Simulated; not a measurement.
# W3Al6, PBE: a self-consistent calculation at fixed positions

Program: an electronic-structure code (development build), plane waves with its own PAW datasets. The cell is strained, with displaced atoms. It was generated, and needn't be a real material.

## Input

Lengths are in Å, energies in eV and positions fractional. Keys for the starting density, mixing and convergence are left out.

```yaml
crystal:
  lattice:
    - [4.795872, -0.102733, -0.079346]
    - [-2.486906, 4.136993, -0.074993]
    - [-0.110526, -0.184434, 6.690354]
  atoms:
    - { symbol: W, position: [0.510075, 0.480493, 0.168985] }
    - { symbol: W, position: [0.000112, 0.474746, 0.827691] }
    - { symbol: W, position: [0.509894, 0.960239, 0.504164] }
    - { symbol: Al, position: [0.869433, 0.168454, 0.158197] }
    - { symbol: Al, position: [0.667634, 0.801079, 0.834763] }
    - { symbol: Al, position: [0.811872, 0.618377, 0.501657] }
    - { symbol: Al, position: [0.176412, 0.855207, 0.178178] }
    - { symbol: Al, position: [0.342204, 0.145512, 0.836391] }
    - { symbol: Al, position: [0.162091, 0.306858, 0.500937] }
kpoints:
  mp_grid: { grid: [5, 5, 3], shift: [0.5, 0.5, 0.0] }
magnetization:
  spin_polarized: false
scf:
  occupations: { method: fermi_dirac, width: 0.0589 }
  lower_state_search: "off"
hamiltonian:
  pseudopotentials: { kind: paw }
  xc: pbe
basis:
  ecutwfc: 420
```

## Result

- Free energy: -34378.8049 eV per cell, -3819.8672 eV per atom (its zero depends on the PAW datasets)
- Energy extrapolated to zero smearing: -34378.7744 eV per cell
- Valence electrons: 60
- k-points at the start of the run: 38
- Spin: not polarised

Electrons near each atom are the smooth valence density's integral over a sphere (radii in Å: W 1.40, Al 1.40). The spheres may overlap, only waves up to 11 Å⁻¹ are summed, and the values aren't ionic charges.

| Atom | Electrons |
|---|---|
| W 1 | 12.64 |
| W 2 | 12.58 |
| W 3 | 12.58 |
| Al 4 | 2.61 |
| Al 5 | 2.64 |
| Al 6 | 2.70 |
| Al 7 | 2.63 |
| Al 8 | 2.62 |
| Al 9 | 2.64 |

Long-wave Fourier components of the smooth valence density, as its integral over the cell times exp(-iG·r), in electrons:

| h k l | d, Å | Re | Im |
|---|---|---|---|
| 0 0 1 | 6.679 | -0.50 | 0.42 |
| 1 -1 0 | 4.213 | -7.87 | 2.39 |
| 0 1 0 | 4.078 | -8.67 | -0.57 |
| 1 0 0 | 4.052 | -8.44 | 1.14 |
| 0 1 -1 | 3.572 | -14.8 | -3.18 |
| 1 -1 -1 | 3.566 | 10.3 | 11.3 |
| 1 -1 1 | 3.561 | 5.15 | -16.6 |
| 1 0 -1 | 3.557 | 7.53 | -13.7 |
| 0 1 1 | 3.396 | -14.2 | -3.04 |
| 1 0 1 | 3.379 | 7.66 | 12.5 |
| 0 0 2 | 3.340 | -0.70 | -0.60 |
| 0 1 -2 | 2.659 | 12.1 | 2.55 |
| 1 0 -2 | 2.654 | -6.59 | -9.99 |
| 1 -1 -2 | 2.619 | -3.82 | 11.5 |

This state isn't known to be the ground state.
